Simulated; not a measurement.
# Ba3Er4O9, PBEsol +U: a self-consistent calculation at fixed positions

Program: an electronic-structure code (development build), plane waves with its own PAW datasets. The cell matches entry 2002600 of the Crystallography Open Database, at 1.040 times its volume per atom.

## Input

Lengths are in Å, energies in eV and positions fractional. Keys for the starting density, mixing and convergence are left out.

```yaml
crystal:
  lattice:
    - [3.0834, 5.340605, 0.0]
    - [-3.0834, 5.340605, 0.0]
    - [0.0, -3.5604, 8.469978]
  atoms:
    - { symbol: Ba, position: [0.0, 0.0, 0.0] }
    - { symbol: Ba, position: [0.1633, 0.1633, 0.4899] }
    - { symbol: Ba, position: [0.5767, 0.5767, 0.7301] }
    - { symbol: Er, position: [0.429, 0.429, 0.287] }
    - { symbol: Er, position: [0.8615, 0.8615, 0.5845] }
    - { symbol: Er, position: [0.7425, 0.7425, 0.2275] }
    - { symbol: Er, position: [0.2992, 0.2992, 0.8976] }
    - { symbol: O, position: [0.146, 0.015, 0.747] }
    - { symbol: O, position: [0.586, 0.146, 0.747] }
    - { symbol: O, position: [0.015, 0.586, 0.747] }
    - { symbol: O, position: [0.131, 0.564, 0.417] }
    - { symbol: O, position: [0.722, 0.131, 0.417] }
    - { symbol: O, position: [0.564, 0.722, 0.417] }
    - { symbol: O, position: [0.039, 0.44, 0.09] }
    - { symbol: O, position: [0.611, 0.039, 0.09] }
    - { symbol: O, position: [0.44, 0.611, 0.09] }
kpoints:
  mp_grid: { grid: [4, 4, 2], shift: [0.0, 0.0, 0.5] }
magnetization:
  spin_polarized: false
scf:
  occupations: { method: fermi_dirac }
hamiltonian:
  pseudopotentials: { kind: paw }
  xc: pbesol
  hubbard:
    projectors: all-electron-ortho-atomic
    sites: [{ species: Er, l: f, u_eff: 4.85 }]
basis:
  ecutwfc: 420
```

## Result

- Free energy: -70538.3982 eV per cell, -4408.6499 eV per atom (its zero depends on the PAW datasets)
- Energy extrapolated to zero smearing: -70538.1658 eV per cell
- Valence electrons: 172
- k-points at the start of the run: 16
- Spin: not polarised

Electrons near each atom are the smooth valence density's integral over a sphere (radii in Å: Ba 1.40, Er 1.40, O 0.95). The spheres may overlap, only waves up to 11 Å⁻¹ are summed, and the values aren't ionic charges.

| Atom | Electrons |
|---|---|
| Ba 1 | 7.41 |
| Ba 2 | 7.40 |
| Ba 3 | 7.36 |
| Er 4 | 20.16 |
| Er 5 | 20.18 |
| Er 6 | 20.13 |
| Er 7 | 20.09 |
| O 8 | 5.61 |
| O 9 | 5.61 |
| O 10 | 5.61 |
| O 11 | 5.63 |
| O 12 | 5.63 |
| O 13 | 5.64 |
| O 14 | 5.58 |
| O 15 | 5.58 |
| O 16 | 5.58 |

Eigenvalues of the Hubbard occupation matrices (for one spin):

- Er 4 4f: 0.03 0.65 0.99 1.00 1.00 1.00 1.00
- Er 5 4f: 0.04 0.64 0.99 1.00 1.00 1.00 1.00
- Er 6 4f: 0.03 0.66 0.99 1.00 1.00 1.00 1.00
- Er 7 4f: 0.03 0.66 0.99 1.00 1.00 1.00 1.00

Long-wave Fourier components of the smooth valence density, as its integral over the cell times exp(-iG·r), in electrons:

| h k l | d, Å | Re | Im |
|---|---|---|---|
| 0 0 1 | 8.470 | -4.84 | -10.3 |
| 0 1 0 | 5.226 | -9.31 | 6.14 |
| 1 1 -1 | 5.226 | -9.33 | -6.15 |
| 1 0 0 | 5.226 | -9.32 | 6.15 |
| 0 1 -1 | 4.923 | -23.1 | -40.6 |
| 1 1 0 | 4.923 | -23.1 | 40.7 |
| 1 0 -1 | 4.923 | -23.1 | -40.7 |
| 0 0 2 | 4.235 | -14.0 | 2.42 |
| 0 1 1 | 4.088 | 5.51 | 1.90 |
| 1 0 1 | 4.088 | 5.51 | 1.91 |
| 1 1 -2 | 4.088 | 5.52 | -1.91 |
| 0 1 -2 | 3.682 | -9.22 | 7.37 |
| 1 1 1 | 3.682 | -9.22 | -7.36 |
| 1 0 -2 | 3.682 | -9.23 | 7.37 |

This state isn't known to be the ground state.
